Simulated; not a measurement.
# As4F2, a composed functional: a self-consistent calculation at fixed positions

Program: an electronic-structure code (development build), plane waves with its own PAW datasets. The cell is a known structure type with other elements put in, then strained and with its atoms displaced. It was generated, and needn't be a real material.

## Input

Lengths are in Å, energies in eV and positions fractional. Keys for the starting density, mixing and convergence are left out.

```yaml
crystal:
  lattice:
    - [-0.012553, 3.176809, 0.040873]
    - [4.189732, -1.605245, -0.030449]
    - [-0.570391, 1.506791, -6.32206]
  atoms:
    - { symbol: As, position: [0.142669, 0.231286, 0.95182] }
    - { symbol: As, position: [0.85194, 0.770308, 0.022815] }
    - { symbol: As, position: [0.617668, 0.810396, 0.608309] }
    - { symbol: As, position: [0.413768, 0.217445, 0.400462] }
    - { symbol: F, position: [0.845269, 0.385761, 0.715599] }
    - { symbol: F, position: [0.149707, 0.609013, 0.274014] }
kpoints:
  mp_grid: { grid: [6, 4, 3], shift: [0.5, 0.0, 0.0] }
magnetization:
  spin_polarized: false
scf:
  occupations: { method: fermi_dirac }
  lower_state_search: "off"
hamiltonian:
  pseudopotentials: { kind: paw }
  xc: { exchange: b88, correlation: lyp }
total_charge: 2
basis:
  ecutwfc: 420
```

## Result

- Free energy: -21106.2812 eV per cell, -3517.7135 eV per atom (its zero depends on the PAW datasets)
- Energy extrapolated to zero smearing: -21106.2412 eV per cell
- Valence electrons: 72
- k-points at the start of the run: 36
- Spin: not polarised

Electrons near each atom are the smooth valence density's integral over a sphere (radii in Å: As 1.40, F 0.96). The spheres may overlap, only waves up to 11 Å⁻¹ are summed, and the values aren't ionic charges.

| Atom | Electrons |
|---|---|
| As 1 | 14.07 |
| As 2 | 14.04 |
| As 3 | 13.47 |
| As 4 | 13.40 |
| F 5 | 6.64 |
| F 6 | 6.61 |

Long-wave Fourier components of the smooth valence density, as its integral over the cell times exp(-iG·r), in electrons:

| h k l | d, Å | Re | Im |
|---|---|---|---|
| 0 0 1 | 6.342 | 2.37 | 2.57 |
| 0 1 0 | 4.168 | 0.31 | -0.71 |
| 0 1 -1 | 3.630 | -0.19 | -0.22 |
| 0 1 1 | 3.353 | -1.07 | 2.94 |
| 0 0 2 | 3.171 | 13.4 | 1.99 |
| 1 0 0 | 2.916 | 2.62 | 1.83 |
| 1 -1 1 | 2.903 | 2.34 | 2.24 |
| 1 -1 0 | 2.895 | 13.1 | 0.33 |
| 1 0 1 | 2.846 | 10.4 | 0.30 |
| 0 1 -2 | 2.636 | -11.5 | 0.95 |
| 1 0 -1 | 2.489 | 31.5 | -1.80 |
| 1 -1 2 | 2.442 | 34.2 | 1.12 |
| 1 -1 -1 | 2.427 | 20.7 | -0.87 |
| 0 1 2 | 2.425 | 30.5 | -0.63 |

This state isn't known to be the ground state.
